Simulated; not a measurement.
# B3BiO6, r2SCAN: a self-consistent calculation at fixed positions

Program: an electronic-structure code (development build), plane waves with its own PAW datasets. The cell is disordered. It was generated, and needn't be a real material.

## Input

Lengths are in Å, energies in eV and positions fractional. Keys for the starting density, mixing and convergence are left out.

```yaml
crystal:
  lattice:
    - [5.006567, -0.381458, -0.462209]
    - [1.074265, 5.671386, 0.450858]
    - [0.045701, 0.164584, 4.17248]
  atoms:
    - { symbol: B, position: [0.7784, 0.504955, 0.506667] }
    - { symbol: B, position: [0.990535, 0.770188, 0.777372] }
    - { symbol: B, position: [0.016094, 0.145539, 0.495098] }
    - { symbol: Bi, position: [0.539426, 0.105401, 0.726016] }
    - { symbol: O, position: [0.390388, 0.666131, 0.614204] }
    - { symbol: O, position: [0.372698, 0.39059, 0.143887] }
    - { symbol: O, position: [0.564538, 0.688824, 0.066887] }
    - { symbol: O, position: [0.873767, 0.868931, 0.238217] }
    - { symbol: O, position: [0.096352, 0.117196, 0.015152] }
    - { symbol: O, position: [0.817093, 0.396994, 0.027695] }
kpoints:
  mp_grid: { grid: [4, 3, 4], shift: [0.0, 0.0, 0.5] }
magnetization:
  spin_polarized: false
scf:
  occupations: { method: fermi_dirac, width: 0.0287 }
  lower_state_search: "off"
hamiltonian:
  pseudopotentials: { kind: paw }
  xc: r2scan
basis:
  ecutwfc: 500
```

## Result

- Free energy: -16260.7789 eV per cell, -1626.0779 eV per atom (its zero depends on the PAW datasets)
- Energy extrapolated to zero smearing: -16260.7705 eV per cell
- Valence electrons: 60
- k-points at the start of the run: 24
- Spin: not polarised

Electrons near each atom are the smooth valence density's integral over a sphere (radii in Å: B 1.15, Bi 1.40, O 0.95). The spheres may overlap, only waves up to 11 Å⁻¹ are summed, and the values aren't ionic charges.

| Atom | Electrons |
|---|---|
| B 1 | 1.98 |
| B 2 | 1.94 |
| B 3 | 2.11 |
| Bi 4 | 12.45 |
| O 5 | 5.30 |
| O 6 | 5.28 |
| O 7 | 5.26 |
| O 8 | 5.36 |
| O 9 | 5.35 |
| O 10 | 5.31 |

Long-wave Fourier components of the smooth valence density, as the integral over the cell of the density times exp(-iG·r), in electrons:

| h k l | d, Å | Re | Im |
|---|---|---|---|
| 0 1 0 | 5.712 | 3.16 | -3.51 |
| 1 0 0 | 4.992 | -8.88 | 5.07 |
| 0 0 1 | 4.127 | 9.49 | 2.64 |
| 1 1 0 | 3.991 | 1.60 | 0.08 |
| 0 1 1 | 3.569 | 0.92 | 1.76 |
| 1 -1 0 | 3.563 | 5.34 | 1.44 |
| 1 0 -1 | 3.344 | 1.12 | 11.1 |
| 0 1 -1 | 3.158 | -5.72 | -10.1 |
| 1 0 1 | 3.039 | 3.98 | -6.19 |
| 1 -1 -1 | 2.921 | 4.83 | 14.4 |
| 1 1 1 | 2.886 | -1.71 | -8.91 |
| 0 2 0 | 2.856 | -1.51 | -6.17 |
| 1 1 -1 | 2.852 | 0.22 | -4.47 |
| 1 2 0 | 2.611 | -3.47 | 10.2 |

This state isn't known to be the ground state.
